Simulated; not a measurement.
# Co4Nd4B8, PBE: a self-consistent calculation at fixed positions

Program: an electronic-structure code (development build), plane waves with its own PAW datasets. The cell is a known structure type with other elements put in, then strained and with its atoms displaced. It was generated, and needn't be a real material.

## Input

Lengths are in Å, energies in eV and positions fractional. Keys for the starting density, mixing and convergence are left out.

```yaml
crystal:
  lattice:
    - [6.684367, 0.013543, 0.020405]
    - [0.006959, 3.459019, -0.01236]
    - [0.0276, -0.032535, 9.023086]
  atoms:
    - { symbol: Co, position: [0.008816, 0.240237, 0.615679] }
    - { symbol: Co, position: [0.495268, 0.745082, 0.121475] }
    - { symbol: Co, position: [0.509847, 0.247897, 0.879026] }
    - { symbol: Co, position: [0.99563, 0.746021, 0.379214] }
    - { symbol: Nd, position: [0.132188, 0.254898, 0.129661] }
    - { symbol: Nd, position: [0.362843, 0.750428, 0.63349] }
    - { symbol: Nd, position: [0.631384, 0.238583, 0.373937] }
    - { symbol: Nd, position: [0.863912, 0.74792, 0.870114] }
    - { symbol: B, position: [0.178856, 0.253049, 0.842175] }
    - { symbol: B, position: [0.321712, 0.74842, 0.34008] }
    - { symbol: B, position: [0.67259, 0.247249, 0.660798] }
    - { symbol: B, position: [0.825735, 0.756331, 0.161532] }
    - { symbol: B, position: [0.240326, 0.262841, 0.407367] }
    - { symbol: B, position: [0.263848, 0.747328, 0.900935] }
    - { symbol: B, position: [0.742481, 0.246883, 0.098348] }
    - { symbol: B, position: [0.759186, 0.75574, 0.594135] }
kpoints:
  mp_grid: { grid: [3, 5, 2], shift: [0.0, 0.0, 0.5] }
magnetization:
  spin_polarized: false
scf:
  occupations: { method: fermi_dirac }
  lower_state_search: "off"
hamiltonian:
  pseudopotentials: { kind: paw }
  xc: pbe
basis:
  ecutwfc: 420
```

## Result

- Free energy: -51073.2116 eV per cell, -3192.0757 eV per atom (its zero depends on the PAW datasets)
- Energy extrapolated to zero smearing: -51072.3649 eV per cell
- Valence electrons: 148
- k-points at the start of the run: 15
- Spin: not polarised

Electrons near each atom are the smooth valence density's integral over a sphere (radii in Å: Co 1.39, Nd 1.40, B 1.15). The spheres may overlap, only waves up to 11 Å⁻¹ are summed, and the values aren't ionic charges.

| Atom | Electrons |
|---|---|
| Co 1 | 16.60 |
| Co 2 | 16.60 |
| Co 3 | 16.64 |
| Co 4 | 16.65 |
| Nd 5 | 11.71 |
| Nd 6 | 11.73 |
| Nd 7 | 11.71 |
| Nd 8 | 11.69 |
| B 9 | 2.87 |
| B 10 | 2.86 |
| B 11 | 2.86 |
| B 12 | 2.88 |
| B 13 | 2.80 |
| B 14 | 2.80 |
| B 15 | 2.79 |
| B 16 | 2.77 |

Long-wave Fourier components of the smooth valence density, as its integral over the cell times exp(-iG·r), in electrons:

| h k l | d, Å | Re | Im |
|---|---|---|---|
| 0 0 1 | 9.023 | -0.50 | 0.00 |
| 1 0 0 | 6.684 | -0.05 | -0.10 |
| 1 0 1 | 5.387 | -23.2 | 0.03 |
| 1 0 -1 | 5.355 | -23.3 | 1.38 |
| 0 0 2 | 4.511 | 0.89 | 0.17 |
| 1 0 2 | 3.750 | -13.5 | 0.11 |
| 1 0 -2 | 3.729 | 15.6 | 0.80 |
| 0 1 0 | 3.459 | 0.46 | 0.04 |
| 2 0 0 | 3.342 | 39.3 | -1.59 |
| 0 1 -1 | 3.237 | -17.7 | -0.50 |
| 0 1 1 | 3.222 | 15.7 | 1.35 |
| 2 0 1 | 3.140 | -13.4 | -0.73 |
| 2 0 -1 | 3.128 | 12.8 | 1.39 |
| 1 1 0 | 3.077 | 0.27 | 0.84 |

This state isn't known to be the ground state.
